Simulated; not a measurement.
# Ca2Cd4N8, PBE: a self-consistent calculation at fixed positions

Program: an electronic-structure code (development build), plane waves with its own PAW datasets. The cell is a known structure type with other elements put in, then strained and with its atoms displaced. It was generated, and needn't be a real material.

## Input

Lengths are in Å, energies in eV and positions fractional. Keys for the starting density, mixing and convergence are left out.

```yaml
crystal:
  lattice:
    - [0.001686, 6.238726, 0.002103]
    - [6.24585, 0.001686, 0.00812]
    - [3.116957, 3.118442, -5.227413]
  atoms:
    - { symbol: Ca, position: [0.371172, 0.126636, 0.746014] }
    - { symbol: Ca, position: [0.62978, 0.877605, 0.250229] }
    - { symbol: Cd, position: [0.486338, 0.496817, 0.008696] }
    - { symbol: Cd, position: [0.997046, 0.498401, 0.500069] }
    - { symbol: Cd, position: [0.009978, 0.499804, 0.996855] }
    - { symbol: Cd, position: [0.999327, 0.000617, 0.500348] }
    - { symbol: "N", position: [0.370117, 0.477666, 0.357979] }
    - { symbol: "N", position: [0.96849, 0.273956, 0.856017] }
    - { symbol: "N", position: [0.785613, 0.158438, 0.350476] }
    - { symbol: "N", position: [0.674537, 0.864199, 0.850386] }
    - { symbol: "N", position: [0.635413, 0.509392, 0.648922] }
    - { symbol: "N", position: [0.001869, 0.714778, 0.160022] }
    - { symbol: "N", position: [0.230746, 0.832334, 0.645523] }
    - { symbol: "N", position: [0.334199, 0.115031, 0.146915] }
kpoints:
  mp_grid: { grid: [4, 4, 4], shift: [0.0, 0.5, 0.5] }
magnetization:
  spin_polarized: false
scf:
  occupations: { method: fermi_dirac }
  lower_state_search: "off"
hamiltonian:
  pseudopotentials: { kind: paw }
  xc: pbe
basis:
  ecutwfc: 420
```

## Result

- Free energy: -39706.6970 eV per cell, -2836.1926 eV per atom (its zero depends on the PAW datasets)
- Energy extrapolated to zero smearing: -39706.5137 eV per cell
- Valence electrons: 140
- k-points at the start of the run: 32
- Spin: not polarised

Electrons near each atom are the smooth valence density's integral over a sphere (radii in Å: Ca 1.40, Cd 1.40, N 1.02). The spheres may overlap, only waves up to 11 Å⁻¹ are summed, and the values aren't ionic charges.

| Atom | Electrons |
|---|---|
| Ca 1 | 8.46 |
| Ca 2 | 8.50 |
| Cd 3 | 19.09 |
| Cd 4 | 19.23 |
| Cd 5 | 19.13 |
| Cd 6 | 19.20 |
| N 7 | 4.58 |
| N 8 | 4.57 |
| N 9 | 4.59 |
| N 10 | 4.57 |
| N 11 | 4.58 |
| N 12 | 4.59 |
| N 13 | 4.57 |
| N 14 | 4.54 |

Long-wave Fourier components of the smooth valence density, as its integral over the cell times exp(-iG·r), in electrons:

| h k l | d, Å | Re | Im |
|---|---|---|---|
| 0 1 0 | 5.369 | -22.8 | -0.62 |
| 1 0 0 | 5.360 | 23.6 | -1.16 |
| 1 0 1 | 5.357 | -22.7 | -1.32 |
| 0 1 1 | 5.357 | -22.6 | 0.02 |
| 0 0 1 | 5.232 | -0.57 | -0.74 |
| 1 1 1 | 4.415 | 0.41 | 2.22 |
| 1 -1 0 | 4.413 | 0.23 | 1.91 |
| 1 1 0 | 3.378 | -8.81 | 1.83 |
| 1 -1 1 | 3.376 | 8.75 | 0.89 |
| 1 -1 -1 | 3.371 | -8.81 | 3.04 |
| 1 1 2 | 3.370 | 8.20 | 0.24 |
| 0 2 1 | 3.123 | -5.83 | -1.50 |
| 2 0 1 | 3.119 | 5.16 | -1.09 |
| 0 1 -1 | 3.049 | -27.3 | -0.19 |

This state isn't known to be the ground state.
